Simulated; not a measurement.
# Nb4Pt4Si4, r2SCAN: a self-consistent calculation at fixed positions

Program: an electronic-structure code (development build), plane waves with its own PAW datasets. The cell is strained, with displaced atoms. It was generated, and needn't be a real material.

## Input

Lengths are in Å, energies in eV and positions fractional. Keys for the starting density, mixing and convergence are left out.

```yaml
crystal:
  lattice:
    - [6.359716, 0.04788, -0.054221]
    - [0.028507, 3.859139, -0.109603]
    - [-0.062214, -0.211224, 7.173269]
  atoms:
    - { symbol: Nb, position: [0.999593, 0.21893, 0.146801] }
    - { symbol: Nb, position: [0.471533, 0.767583, 0.671744] }
    - { symbol: Nb, position: [0.502991, 0.208885, 0.359944] }
    - { symbol: Nb, position: [0.98523, 0.754534, 0.829421] }
    - { symbol: Pt, position: [0.154011, 0.244033, 0.577008] }
    - { symbol: Pt, position: [0.365196, 0.75601, 0.052502] }
    - { symbol: Pt, position: [0.635014, 0.256212, 0.944547] }
    - { symbol: Pt, position: [0.849565, 0.752593, 0.425427] }
    - { symbol: Si, position: [0.765868, 0.272565, 0.623916] }
    - { symbol: Si, position: [0.721674, 0.75602, 0.118777] }
    - { symbol: Si, position: [0.277814, 0.21147, 0.892083] }
    - { symbol: Si, position: [0.2191, 0.761715, 0.363874] }
kpoints:
  mp_grid: { grid: [3, 5, 3], shift: [0.0, 0.5, 0.0] }
magnetization:
  spin_polarized: false
scf:
  occupations: { method: fermi_dirac, width: 0.1058 }
  lower_state_search: "off"
hamiltonian:
  pseudopotentials: { kind: paw }
  xc: r2scan
basis:
  ecutwfc: 500
```

## Result

- Free energy: -70965.9703 eV per cell, -5913.8309 eV per atom (its zero depends on the PAW datasets)
- Energy extrapolated to zero smearing: -70965.8591 eV per cell
- Valence electrons: 140
- k-points at the start of the run: 23
- Spin: not polarised

Electrons near each atom are the smooth valence density's integral over a sphere (radii in Å: Nb 1.40, Pt 1.40, Si 1.40). The spheres may overlap, only waves up to 11 Å⁻¹ are summed, and the values aren't ionic charges.

| Atom | Electrons |
|---|---|
| Nb 1 | 11.47 |
| Nb 2 | 11.45 |
| Nb 3 | 11.48 |
| Nb 4 | 11.41 |
| Pt 5 | 17.46 |
| Pt 6 | 17.68 |
| Pt 7 | 17.64 |
| Pt 8 | 17.45 |
| Si 9 | 4.06 |
| Si 10 | 4.46 |
| Si 11 | 4.61 |
| Si 12 | 4.09 |

Long-wave Fourier components of the smooth valence density, as its integral over the cell times exp(-iG·r), in electrons:

| h k l | d, Å | Re | Im |
|---|---|---|---|
| 0 0 1 | 7.164 | 1.92 | 2.38 |
| 1 0 0 | 6.359 | -2.76 | -0.86 |
| 1 0 -1 | 4.795 | -16.9 | 1.46 |
| 1 0 1 | 4.717 | -8.42 | 0.39 |
| 0 1 0 | 3.854 | 6.24 | 0.45 |
| 0 0 2 | 3.582 | 21.9 | 0.32 |
| 0 1 -1 | 3.479 | 1.26 | 2.37 |
| 1 1 0 | 3.317 | -1.56 | -1.25 |
| 0 1 1 | 3.315 | -2.82 | -1.71 |
| 1 -1 0 | 3.275 | 0.05 | -1.94 |
| 2 0 0 | 3.179 | 12.9 | 3.61 |
| 1 0 -2 | 3.143 | 17.8 | 2.40 |
| 1 0 2 | 3.099 | -27.2 | -1.77 |
| 1 1 -1 | 3.079 | 28.4 | -3.05 |

This state isn't known to be the ground state.
